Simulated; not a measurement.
# Ge5V2, HSE06: a self-consistent calculation at fixed positions

Program: an electronic-structure code (development build), plane waves with its own PAW datasets. The cell is a crystal's, with a point defect. It was generated, and needn't be a real material.

## Input

Lengths are in Å, energies in eV and positions fractional. Keys for the starting density, mixing and convergence are left out.

```yaml
crystal:
  lattice:
    - [4.743563, 0.003776, 0.011252]
    - [0.003776, 4.740325, -0.012405]
    - [0.011252, -0.012405, 4.740021]
  atoms:
    - { symbol: Ge, position: [0.221485, 0.074774, 0.492655] }
    - { symbol: Ge, position: [0.465593, 0.721848, 0.040748] }
    - { symbol: Ge, position: [0.489733, 0.213289, 0.995416] }
    - { symbol: Ge, position: [0.052562, 0.507686, 0.735847] }
    - { symbol: Ge, position: [0.988369, 0.507425, 0.237169] }
    - { symbol: V, position: [0.024004, 0.02307, 0.990221] }
    - { symbol: V, position: [0.513137, 0.472269, 0.491367] }
kpoints:
  mp_grid: { grid: [2, 2, 2], shift: [0, 0, 0] }
magnetization:
  spin_polarized: false
scf:
  occupations: { method: gaussian, width: 0.0101 }
hamiltonian:
  pseudopotentials: { kind: paw }
  xc: hse06
basis:
  ecutwfc: 420
```

## Result

The hybrid ran on the mesh above. Its free energy and density were then corrected to a 4×4×4 mesh, by adding the change that a PBE run showed between the two meshes.

- Free energy: -27296.8051 eV per cell, -3899.5436 eV per atom (its zero depends on the PAW datasets)
- Valence electrons: 96
- k-points at the start of the run: 8
- Spin: not polarised

Electrons near each atom are the smooth valence density's integral over a sphere (radii in Å: Ge 1.40, V 1.40). The spheres may overlap, only waves up to 11 Å⁻¹ are summed, and the values aren't ionic charges.

| Atom | Electrons |
|---|---|
| Ge 1 | 13.36 |
| Ge 2 | 13.41 |
| Ge 3 | 13.47 |
| Ge 4 | 13.49 |
| Ge 5 | 13.43 |
| V 6 | 12.55 |
| V 7 | 12.47 |

Long-wave Fourier components of the smooth valence density, as its integral over the cell times exp(-iG·r), in electrons:

| h k l | d, Å | Re | Im |
|---|---|---|---|
| 1 0 0 | 4.744 | 1.66 | -18.6 |
| 0 1 0 | 4.740 | -12.3 | -7.54 |
| 0 0 1 | 4.740 | 11.3 | -3.16 |
| 1 0 1 | 3.361 | -0.78 | 8.21 |
| 0 1 -1 | 3.361 | 6.62 | 3.51 |
| 1 1 0 | 3.356 | -4.27 | -7.78 |
| 1 -1 0 | 3.350 | 1.83 | -8.80 |
| 1 0 -1 | 3.345 | -7.12 | 2.80 |
| 0 1 1 | 3.343 | 11.9 | 5.82 |
| 1 -1 1 | 2.745 | -8.67 | 8.77 |
| 1 1 -1 | 2.739 | 9.38 | 6.02 |
| 1 1 1 | 2.738 | -3.13 | 5.61 |
| 1 -1 -1 | 2.727 | -5.69 | 8.53 |
| 2 0 0 | 2.372 | 36.0 | -5.40 |

This state isn't known to be the ground state.
